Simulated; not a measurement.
# Ca2Bi4, r2SCAN: a self-consistent calculation at fixed positions

Program: an electronic-structure code (development build), plane waves with its own PAW datasets. The cell matches entry 7226121 of the Crystallography Open Database, at 0.999 times its volume per atom.

## Input

Lengths are in Å, energies in eV and positions fractional. Keys for the starting density, mixing and convergence are left out.

```yaml
crystal:
  lattice:
    - [2.34761521, 8.53128465, 0.0]
    - [2.34761521, -8.53128465, 0.0]
    - [0.0, 0.0, -4.61096218]
  atoms:
    - { symbol: Ca, position: [0.0974, 0.9026, 0.75] }
    - { symbol: Ca, position: [0.9026, 0.0974, 0.25] }
    - { symbol: Bi, position: [0.4342, 0.5658, 0.75] }
    - { symbol: Bi, position: [0.5658, 0.4342, 0.25] }
    - { symbol: Bi, position: [0.7449, 0.2551, 0.75] }
    - { symbol: Bi, position: [0.2551, 0.7449, 0.25] }
kpoints:
  mp_grid: { grid: [4, 4, 4], shift: [0.0, 0.0, 0.0] }
magnetization:
  spin_polarized: false
scf:
  occupations: { method: fermi_dirac, width: 0.0381 }
  lower_state_search: "off"
hamiltonian:
  pseudopotentials: { kind: paw }
  xc: r2scan
basis:
  ecutwfc: 500
```

## Result

- Free energy: -53291.2977 eV per cell, -8881.8830 eV per atom (its zero depends on the PAW datasets)
- Energy extrapolated to zero smearing: -53291.2926 eV per cell
- Valence electrons: 80
- k-points at the start of the run: 21
- Spin: not polarised

Electrons near each atom are the smooth valence density's integral over a sphere (radii in Å: Ca 1.40, Bi 1.40). The spheres may overlap, only waves up to 11 Å⁻¹ are summed, and the values aren't ionic charges.

| Atom | Electrons |
|---|---|
| Ca 1 | 8.38 |
| Ca 2 | 8.38 |
| Bi 3 | 12.88 |
| Bi 4 | 12.88 |
| Bi 5 | 12.84 |
| Bi 6 | 12.84 |

Long-wave Fourier components of the smooth valence density, as the integral over the cell of the density times exp(-iG·r), in electrons:

| h k l | d, Å | Re | Im |
|---|---|---|---|
| 1 -1 0 | 8.531 | -2.66 | 0.00 |
| 0 1 0 | 4.527 | -8.95 | 0.00 |
| 1 0 0 | 4.527 | -8.95 | 0.00 |
| 2 -2 0 | 4.266 | 8.42 | 0.00 |
| 1 -1 1 | 4.056 | -0.97 | 0.00 |
| 1 -1 -1 | 4.056 | 0.97 | 0.00 |
| 1 -2 0 | 3.621 | -7.69 | 0.00 |
| 2 -1 0 | 3.621 | -7.69 | 0.00 |
| 0 1 1 | 3.230 | 3.50 | 0.00 |
| 0 1 -1 | 3.230 | -3.50 | 0.00 |
| 1 0 1 | 3.230 | -3.50 | 0.00 |
| 1 0 -1 | 3.230 | 3.50 | 0.00 |
| 2 -2 1 | 3.131 | -11.4 | 0.00 |
| 2 -2 -1 | 3.131 | 11.4 | 0.00 |

This state isn't known to be the ground state.
